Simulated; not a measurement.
# Yb2CuH6, PBE: a self-consistent calculation at fixed positions

Program: an electronic-structure code (development build), plane waves with its own PAW datasets. The cell is a known structure type with other elements put in, at an estimated volume. It was generated, and needn't be a real material.

## Input

Lengths are in Å, energies in eV and positions fractional. Keys for the starting density, mixing and convergence are left out.

```yaml
crystal:
  lattice:
    - [5.14607768, 0.0, 0.0]
    - [-2.57303834, 4.45663726, 0.0]
    - [0.0, 0.0, 3.83218529]
  atoms:
    - { symbol: Yb, position: [0.3333, 0.6667, 0.2641], spin: 1.0 }
    - { symbol: Yb, position: [0.6667, 0.3333, 0.7359], spin: -1.0 }
    - { symbol: Cu, position: [0.0, 0.0, 0.0], spin: 1.0 }
    - { symbol: H, position: [0.8221, 0.1779, 0.243] }
    - { symbol: H, position: [0.8221, 0.6442, 0.243] }
    - { symbol: H, position: [0.3558, 0.1779, 0.243] }
    - { symbol: H, position: [0.1779, 0.8221, 0.757] }
    - { symbol: H, position: [0.6442, 0.8221, 0.757] }
    - { symbol: H, position: [0.1779, 0.3558, 0.757] }
kpoints:
  mp_grid: { grid: [4, 4, 5], shift: [0.0, 0.0, 0.5] }
magnetization:
  spin_polarized: true
scf:
  occupations: { method: fermi_dirac, width: 0.0112 }
hamiltonian:
  pseudopotentials: { kind: paw }
  xc: pbe
basis:
  ecutwfc: 420
```

## Result

- Free energy: -34313.3051 eV per cell, -3812.5895 eV per atom (its zero depends on the PAW datasets)
- Energy extrapolated to zero smearing: -34313.3045 eV per cell
- Valence electrons: 73
- k-points at the start of the run: 27
- Spin: collinear
- Total spin moment of the cell: about -0.2 μB

Electrons near each atom are the smooth valence density's integral over a sphere (radii in Å: Yb 1.40, Cu 1.40, H 0.66). The spheres may overlap, only waves up to 11 Å⁻¹ are summed, and the values aren't ionic charges. The spin moments are the program's own, from other spheres that don't overlap.

| Atom | Electrons | Spin moment, μB |
|---|---|---|
| Yb 1 | 22.05 | -0.07 |
| Yb 2 | 22.05 | -0.07 |
| Cu 3 | 18.66 | 0.00 |
| H 4 | 0.65 | 0.00 |
| H 5 | 0.65 | 0.00 |
| H 6 | 0.65 | 0.00 |
| H 7 | 0.65 | 0.00 |
| H 8 | 0.65 | 0.00 |
| H 9 | 0.65 | 0.00 |

Long-wave Fourier components of the smooth valence density, as its integral over the cell times exp(-iG·r), in electrons:

| h k l | d, Å | Re | Im |
|---|---|---|---|
| 0 1 0 | 4.457 | -2.58 | 0.00 |
| 1 0 0 | 4.457 | -2.58 | 0.00 |
| 1 -1 0 | 4.457 | -2.60 | 0.00 |
| 0 0 1 | 3.832 | 12.9 | 0.00 |
| 0 1 1 | 2.906 | 42.1 | 0.00 |
| 0 1 -1 | 2.906 | -10.6 | 0.00 |
| 1 0 1 | 2.906 | -10.6 | 0.00 |
| 1 0 -1 | 2.906 | 42.1 | 0.00 |
| 1 -1 1 | 2.906 | 42.1 | 0.00 |
| 1 -1 -1 | 2.906 | -10.6 | 0.00 |
| 1 1 0 | 2.573 | 42.0 | 0.00 |
| 1 -2 0 | 2.573 | 42.0 | 0.00 |
| 2 -1 0 | 2.573 | 42.0 | 0.00 |
| 0 2 0 | 2.228 | -2.58 | 0.00 |

This state isn't known to be the ground state.
